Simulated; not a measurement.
# Ca3NPYSbPt, r2SCAN: a self-consistent calculation at fixed positions

Program: an electronic-structure code (development build), plane waves with its own PAW datasets. The cell is a stack of two films. It was generated, and needn't be a real material.

## Input

Lengths are in Å, energies in eV and positions fractional. Keys for the starting density, mixing and convergence are left out.

```yaml
crystal:
  lattice:
    - [4.609966, 0.118691, 0.067631]
    - [0.118691, 4.63106, 0.137198]
    - [0.132339, 0.268467, 9.282928]
  atoms:
    - { symbol: Ca, position: [0.632015, 0.389892, 0.398399] }
    - { symbol: Ca, position: [0.125355, 0.888071, 0.398615] }
    - { symbol: Ca, position: [0.128172, 0.390989, 0.138026] }
    - { symbol: "N", position: [0.123174, 0.37771, 0.395553] }
    - { symbol: P, position: [0.63931, 0.880305, 0.133965] }
    - { symbol: "Y", position: [0.342802, 0.214354, 0.853541] }
    - { symbol: Sb, position: [0.849781, 0.715101, 0.852957] }
    - { symbol: Pt, position: [0.858549, 0.215735, 0.679158] }
kpoints:
  mp_grid: { grid: [4, 4, 2], shift: [0.0, 0.5, 0.5] }
magnetization:
  spin_polarized: false
scf:
  occupations: { method: gaussian, width: 0.0316 }
  lower_state_search: "off"
hamiltonian:
  pseudopotentials: { kind: paw }
  xc: r2scan
basis:
  ecutwfc: 500
```

## Result

- Free energy: -29509.7792 eV per cell, -3688.7224 eV per atom (its zero depends on the PAW datasets)
- Energy extrapolated to zero smearing: -29509.7792 eV per cell
- Valence electrons: 84
- k-points at the start of the run: 16
- Spin: not polarised

Electrons near each atom are the smooth valence density's integral over a sphere (radii in Å: Ca 1.40, N 1.02, P 1.39, Y 1.40, Sb 1.40, Pt 1.40). The spheres may overlap, only waves up to 11 Å⁻¹ are summed, and the values aren't ionic charges.

| Atom | Electrons |
|---|---|
| Ca 1 | 8.65 |
| Ca 2 | 8.59 |
| Ca 3 | 8.51 |
| N 4 | 4.81 |
| P 5 | 4.30 |
| Y 6 | 8.85 |
| Sb 7 | 13.15 |
| Pt 8 | 16.99 |

Long-wave Fourier components of the smooth valence density, as its integral over the cell times exp(-iG·r), in electrons:

| h k l | d, Å | Re | Im |
|---|---|---|---|
| 0 0 1 | 9.268 | -2.57 | 10.2 |
| 0 0 2 | 4.634 | -10.6 | 15.3 |
| 0 1 0 | 4.621 | -4.41 | -15.6 |
| 1 0 0 | 4.604 | 18.3 | 8.77 |
| 0 1 1 | 4.234 | 4.14 | 15.7 |
| 1 0 1 | 4.168 | -19.1 | 3.50 |
| 1 0 -1 | 4.080 | 12.9 | -7.74 |
| 0 1 -1 | 4.044 | -6.38 | 2.71 |
| 0 1 2 | 3.370 | -13.9 | 3.50 |
| 1 1 0 | 3.346 | -3.64 | 0.20 |
| 1 0 2 | 3.311 | -0.80 | -10.1 |
| 1 0 -2 | 3.224 | -9.06 | -3.49 |
| 1 1 1 | 3.211 | -24.3 | 6.94 |
| 1 -1 0 | 3.183 | 2.97 | -2.10 |

This state isn't known to be the ground state.
